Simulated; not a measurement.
# Hf2Sb, PBE: a self-consistent calculation at fixed positions

Program: an electronic-structure code (development build), plane waves with its own PAW datasets. The cell is a known structure type with other elements put in, then strained and with its atoms displaced. It was generated, and needn't be a real material.

## Input

Lengths are in Å, energies in eV and positions fractional. Keys for the starting density, mixing and convergence are left out.

```yaml
crystal:
  lattice:
    - [-0.088264, 3.504806, -0.015996]
    - [3.357626, -0.088264, 0.074928]
    - [1.500107, 1.737001, -6.388389]
  atoms:
    - { symbol: Hf, position: [0.433678, 0.284128, 0.331369] }
    - { symbol: Hf, position: [0.633418, 0.685699, 0.674133] }
    - { symbol: Sb, position: [0.997981, 0.021688, 0.03701] }
kpoints:
  mp_grid: { grid: [5, 6, 3], shift: [0.0, 0.5, 0.0] }
magnetization:
  spin_polarized: false
scf:
  occupations: { method: fermi_dirac }
  lower_state_search: "off"
hamiltonian:
  pseudopotentials: { kind: paw }
  xc: pbe
basis:
  ecutwfc: 420
```

## Result

- Free energy: -37927.0348 eV per cell, -12642.3449 eV per atom (its zero depends on the PAW datasets)
- Energy extrapolated to zero smearing: -37926.9860 eV per cell
- Valence electrons: 67
- k-points at the start of the run: 45
- Spin: not polarised

Electrons near each atom are the smooth valence density's integral over a sphere (radii in Å: Hf 1.40, Sb 1.40). The spheres may overlap, only waves up to 11 Å⁻¹ are summed, and the values aren't ionic charges.

| Atom | Electrons |
|---|---|
| Hf 1 | 23.93 |
| Hf 2 | 23.78 |
| Sb 3 | 13.21 |

Long-wave Fourier components of the smooth valence density, as its integral over the cell times exp(-iG·r), in electrons:

| h k l | d, Å | Re | Im |
|---|---|---|---|
| 0 0 1 | 6.413 | -9.58 | -2.66 |
| 1 0 1 | 3.384 | 4.81 | -0.96 |
| 1 0 0 | 3.371 | -19.8 | 6.44 |
| 0 1 0 | 3.278 | -1.56 | -2.44 |
| 0 1 1 | 3.210 | -16.3 | -5.32 |
| 0 0 2 | 3.207 | -11.3 | -3.56 |
| 1 0 2 | 2.719 | 36.7 | -10.9 |
| 1 0 -1 | 2.699 | 36.2 | -3.64 |
| 0 1 -1 | 2.695 | 39.4 | 4.29 |
| 0 1 2 | 2.585 | 36.1 | -2.55 |
| 1 -1 0 | 2.486 | 30.4 | -6.19 |
| 1 1 1 | 2.362 | 34.7 | -6.23 |
| 1 -1 1 | 2.347 | -17.4 | 7.60 |
| 1 -1 -1 | 2.289 | 10.1 | 1.36 |

This state isn't known to be the ground state.
